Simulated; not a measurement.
# BaTiO3, PBE: a self-consistent calculation at fixed positions

Program: an electronic-structure code (development build), plane waves with its own PAW datasets. The cell matches entry 1513252 of the Crystallography Open Database, at 0.989 times its volume per atom.

## Input

Lengths are in Å, energies in eV and positions fractional. Keys for the starting density, mixing and convergence are left out.

```yaml
crystal:
  lattice:
    - [3.97542859, 0.0, 0.0]
    - [0.0, 3.97542859, 0.0]
    - [0.0, 0.0, 4.0259371]
  atoms:
    - { symbol: Ba, position: [0.0, 0.0, 0.0] }
    - { symbol: Ti, position: [0.5, 0.5, 0.476] }
    - { symbol: O, position: [0.5, 0.5, 0.043] }
    - { symbol: O, position: [0.0, 0.5, 0.533] }
    - { symbol: O, position: [0.5, 0.0, 0.533] }
kpoints:
  mp_grid: { grid: [5, 5, 5], shift: [0.5, 0.5, 0.0] }
magnetization:
  spin_polarized: false
scf:
  occupations: { method: fermi_dirac }
  lower_state_search: "off"
hamiltonian:
  pseudopotentials: { kind: paw }
  xc: pbe
basis:
  ecutwfc: 420
```

## Result

- Free energy: -10159.5010 eV per cell, -2031.9002 eV per atom (its zero depends on the PAW datasets)
- Energy extrapolated to zero smearing: -10159.5010 eV per cell
- Valence electrons: 40
- k-points at the start of the run: 18
- Spin: not polarised

Electrons near each atom are the smooth valence density's integral over a sphere (radii in Å: Ba 1.40, Ti 1.40, O 0.95). The spheres may overlap, only waves up to 11 Å⁻¹ are summed, and the values aren't ionic charges.

| Atom | Electrons |
|---|---|
| Ba 1 | 7.46 |
| Ti 2 | 12.08 |
| O 3 | 5.76 |
| O 4 | 5.71 |
| O 5 | 5.71 |

Long-wave Fourier components of the smooth valence density, as its integral over the cell times exp(-iG·r), in electrons:

| h k l | d, Å | Re | Im |
|---|---|---|---|
| 0 0 1 | 4.026 | -8.46 | -0.57 |
| 0 1 0 | 3.975 | -8.51 | 0.00 |
| 1 0 0 | 3.975 | -8.51 | 0.00 |
| 0 1 1 | 2.829 | 5.65 | 2.23 |
| 0 1 -1 | 2.829 | 5.65 | -2.23 |
| 1 0 1 | 2.829 | 5.65 | 2.23 |
| 1 0 -1 | 2.829 | 5.65 | -2.23 |
| 1 1 0 | 2.811 | 5.49 | 0.00 |
| 1 -1 0 | 2.811 | 5.49 | 0.00 |
| 1 1 1 | 2.305 | 6.77 | -3.36 |
| 1 1 -1 | 2.305 | 6.77 | 3.36 |
| 1 -1 1 | 2.305 | 6.77 | -3.36 |
| 1 -1 -1 | 2.305 | 6.77 | 3.36 |
| 0 0 2 | 2.013 | 13.8 | -2.67 |

This state isn't known to be the ground state.
